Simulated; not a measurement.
# NGeCa3, a composed functional: a self-consistent calculation at fixed positions

Program: an electronic-structure code (development build), plane waves with its own PAW datasets. The cell is strained, with displaced atoms. It was generated, and needn't be a real material.

## Input

Lengths are in Å, energies in eV and positions fractional. Keys for the starting density, mixing and convergence are left out.

```yaml
crystal:
  lattice:
    - [4.864419, -0.005874, 0.000894]
    - [-0.005874, 4.86138, 0.003919]
    - [0.000894, 0.003919, 4.867231]
  atoms:
    - { symbol: "N", position: [0.494537, 0.508641, 0.503884] }
    - { symbol: Ge, position: [0.986949, 0.000342, 0.988867] }
    - { symbol: Ca, position: [0.992496, 0.523648, 0.484972] }
    - { symbol: Ca, position: [0.480055, 0.027133, 0.501868] }
    - { symbol: Ca, position: [0.500549, 0.521991, 0.019418] }
kpoints:
  mp_grid: { grid: [4, 4, 4], shift: [0.0, 0.0, 0.0] }
magnetization:
  spin_polarized: false
scf:
  occupations: { method: fermi_dirac }
  lower_state_search: "off"
hamiltonian:
  pseudopotentials: { kind: paw }
  xc: { exchange: r2scan, correlation: pbe }
basis:
  ecutwfc: 500
```

## Result

- Free energy: -10156.6717 eV per cell, -2031.3343 eV per atom (its zero depends on the PAW datasets)
- Energy extrapolated to zero smearing: -10156.6291 eV per cell
- Valence electrons: 49
- k-points at the start of the run: 36
- Spin: not polarised

Electrons near each atom are the smooth valence density's integral over a sphere (radii in Å: N 1.02, Ge 1.40, Ca 1.40). The spheres may overlap, only waves up to 11 Å⁻¹ are summed, and the values aren't ionic charges.

| Atom | Electrons |
|---|---|
| N 1 | 4.80 |
| Ge 2 | 12.73 |
| Ca 3 | 8.49 |
| Ca 4 | 8.49 |
| Ca 5 | 8.49 |

Long-wave Fourier components of the smooth valence density, as its integral over the cell times exp(-iG·r), in electrons:

| h k l | d, Å | Re | Im |
|---|---|---|---|
| 0 0 1 | 4.867 | -0.26 | -0.59 |
| 1 0 0 | 4.864 | -0.20 | 0.27 |
| 0 1 0 | 4.861 | -0.15 | 1.11 |
| 1 -1 0 | 3.443 | 8.56 | -0.95 |
| 0 1 1 | 3.442 | 8.55 | 2.79 |
| 1 0 1 | 3.441 | 8.23 | 2.23 |
| 1 0 -1 | 3.440 | 8.26 | 0.77 |
| 0 1 -1 | 3.437 | 8.13 | -1.28 |
| 1 1 0 | 3.434 | 8.21 | 0.79 |
| 1 -1 -1 | 2.812 | 21.4 | 3.25 |
| 1 -1 1 | 2.809 | 21.2 | 4.27 |
| 1 1 1 | 2.808 | 21.5 | -0.20 |
| 1 1 -1 | 2.804 | 21.6 | -1.23 |
| 0 0 2 | 2.434 | 24.8 | 0.71 |

This state isn't known to be the ground state.
